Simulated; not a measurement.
# F6NaFeCs2, a composed functional: a self-consistent calculation at fixed positions

Program: an electronic-structure code (development build), plane waves with its own PAW datasets. The cell is a known structure type with other elements put in, at an estimated volume. It was generated, and needn't be a real material.

## Input

Lengths are in Å, energies in eV and positions fractional. Keys for the starting density, mixing and convergence are left out.

```yaml
crystal:
  lattice:
    - [0.0, 4.361597, 4.361597]
    - [4.361597, 0.0, 4.361597]
    - [4.361597, 4.361597, 0.0]
  atoms:
    - { symbol: F, position: [0.785, 0.215, 0.215] }
    - { symbol: F, position: [0.215, 0.785, 0.215] }
    - { symbol: F, position: [0.215, 0.785, 0.785] }
    - { symbol: F, position: [0.785, 0.215, 0.785] }
    - { symbol: F, position: [0.215, 0.215, 0.785] }
    - { symbol: F, position: [0.785, 0.785, 0.215] }
    - { symbol: Na, position: [0.5, 0.5, 0.5] }
    - { symbol: Fe, position: [0.0, 0.0, 0.0] }
    - { symbol: Cs, position: [0.25, 0.25, 0.25] }
    - { symbol: Cs, position: [0.75, 0.75, 0.75] }
kpoints:
  mp_grid: { grid: [4, 4, 4], shift: [0.0, 0.0, 0.0] }
magnetization:
  spin_polarized: false
scf:
  occupations: { method: tetrahedron }
  lower_state_search: "off"
hamiltonian:
  pseudopotentials: { kind: paw }
  xc: { exchange: r2scan, correlation: pbesol }
basis:
  ecutwfc: 500
```

## Result

- Free energy: -22250.1279 eV per cell, -2225.0128 eV per atom (its zero depends on the PAW datasets)
- Valence electrons: 85
- k-points at the start of the run: 8
- Spin: not polarised

Electrons near each atom are the smooth valence density's integral over a sphere (radii in Å: F 0.96, Na 1.40, Fe 1.40, Cs 1.40). The spheres may overlap, only waves up to 11 Å⁻¹ are summed, and the values aren't ionic charges.

| Atom | Electrons |
|---|---|
| F 1 | 6.76 |
| F 2 | 6.76 |
| F 3 | 6.76 |
| F 4 | 6.76 |
| F 5 | 6.76 |
| F 6 | 6.76 |
| Na 7 | 8.17 |
| Fe 8 | 16.87 |
| Cs 9 | 6.72 |
| Cs 10 | 6.72 |

Long-wave Fourier components of the smooth valence density, as the integral over the cell of the density times exp(-iG·r), in electrons:

| h k l | d, Å | Re | Im |
|---|---|---|---|
| 0 0 1 | 5.036 | 14.5 | 0.00 |
| 0 1 0 | 5.036 | 14.5 | 0.00 |
| 1 0 0 | 5.036 | 14.5 | 0.00 |
| 1 1 1 | 5.036 | 14.5 | 0.00 |
| 0 1 1 | 4.362 | 24.2 | 0.00 |
| 1 0 1 | 4.362 | 24.2 | 0.00 |
| 1 1 0 | 4.362 | 24.2 | 0.00 |
| 1 1 2 | 3.084 | 15.3 | 0.00 |
| 1 2 1 | 3.084 | 15.3 | 0.00 |
| 1 -1 0 | 3.084 | 15.3 | 0.00 |
| 2 1 1 | 3.084 | 15.3 | 0.00 |
| 0 1 -1 | 3.084 | 15.3 | 0.00 |
| 1 0 -1 | 3.084 | 15.3 | 0.00 |
| 0 1 2 | 2.630 | 2.26 | 0.00 |

This state isn't known to be the ground state. Spin polarisation was switched off, and a magnetic state may lie much lower.
